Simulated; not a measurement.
# Au2YSi2, PBEsol: a self-consistent calculation at fixed positions

Program: an electronic-structure code (development build), plane waves with its own PAW datasets. The cell is a known structure type with other elements put in, at an estimated volume. It was generated, and needn't be a real material.

## Input

Lengths are in Å, energies in eV and positions fractional. Keys for the starting density, mixing and convergence are left out.

```yaml
crystal:
  lattice:
    - [0.0, 4.400767, 0.0]
    - [4.400767, 0.0, 0.0]
    - [2.200384, 2.200384, -5.158352]
  atoms:
    - { symbol: Au, position: [0.75, 0.25, 0.5] }
    - { symbol: Au, position: [0.25, 0.75, 0.5] }
    - { symbol: "Y", position: [0.0, 0.0, 0.0] }
    - { symbol: Si, position: [0.375, 0.375, 0.25] }
    - { symbol: Si, position: [0.625, 0.625, 0.75] }
kpoints:
  mp_grid: { grid: [5, 5, 4], shift: [0.5, 0.5, 0.5] }
magnetization:
  spin_polarized: false
scf:
  occupations: { method: fermi_dirac }
  lower_state_search: "off"
hamiltonian:
  pseudopotentials: { kind: paw }
  xc: pbesol
basis:
  ecutwfc: 420
```

## Result

- Free energy: -31054.9868 eV per cell, -6210.9974 eV per atom (its zero depends on the PAW datasets)
- Energy extrapolated to zero smearing: -31054.9531 eV per cell
- Valence electrons: 57
- k-points at the start of the run: 30
- Spin: not polarised

Electrons near each atom are the smooth valence density's integral over a sphere (radii in Å: Au 1.40, Y 1.40, Si 1.40). The spheres may overlap, only waves up to 11 Å⁻¹ are summed, and the values aren't ionic charges.

| Atom | Electrons |
|---|---|
| Au 1 | 18.01 |
| Au 2 | 18.01 |
| Y 3 | 8.70 |
| Si 4 | 3.41 |
| Si 5 | 3.41 |

Long-wave Fourier components of the smooth valence density, as its integral over the cell times exp(-iG·r), in electrons:

| h k l | d, Å | Re | Im |
|---|---|---|---|
| 0 0 1 | 5.158 | -23.7 | 0.00 |
| 0 1 0 | 4.048 | 4.10 | 0.00 |
| 1 0 1 | 4.048 | 4.10 | 0.00 |
| 0 1 1 | 4.048 | 4.10 | 0.00 |
| 1 0 0 | 4.048 | 4.10 | 0.00 |
| 1 1 1 | 3.112 | -16.5 | 0.00 |
| 1 -1 0 | 3.112 | -16.5 | 0.00 |
| 0 1 2 | 2.710 | 5.55 | 0.00 |
| 0 1 -1 | 2.710 | 5.55 | 0.00 |
| 1 0 2 | 2.710 | 5.55 | 0.00 |
| 1 0 -1 | 2.710 | 5.55 | 0.00 |
| 1 1 0 | 2.664 | 25.3 | 0.00 |
| 1 1 2 | 2.664 | 25.2 | 0.00 |
| 1 -1 1 | 2.664 | 25.3 | 0.00 |

This state isn't known to be the ground state.
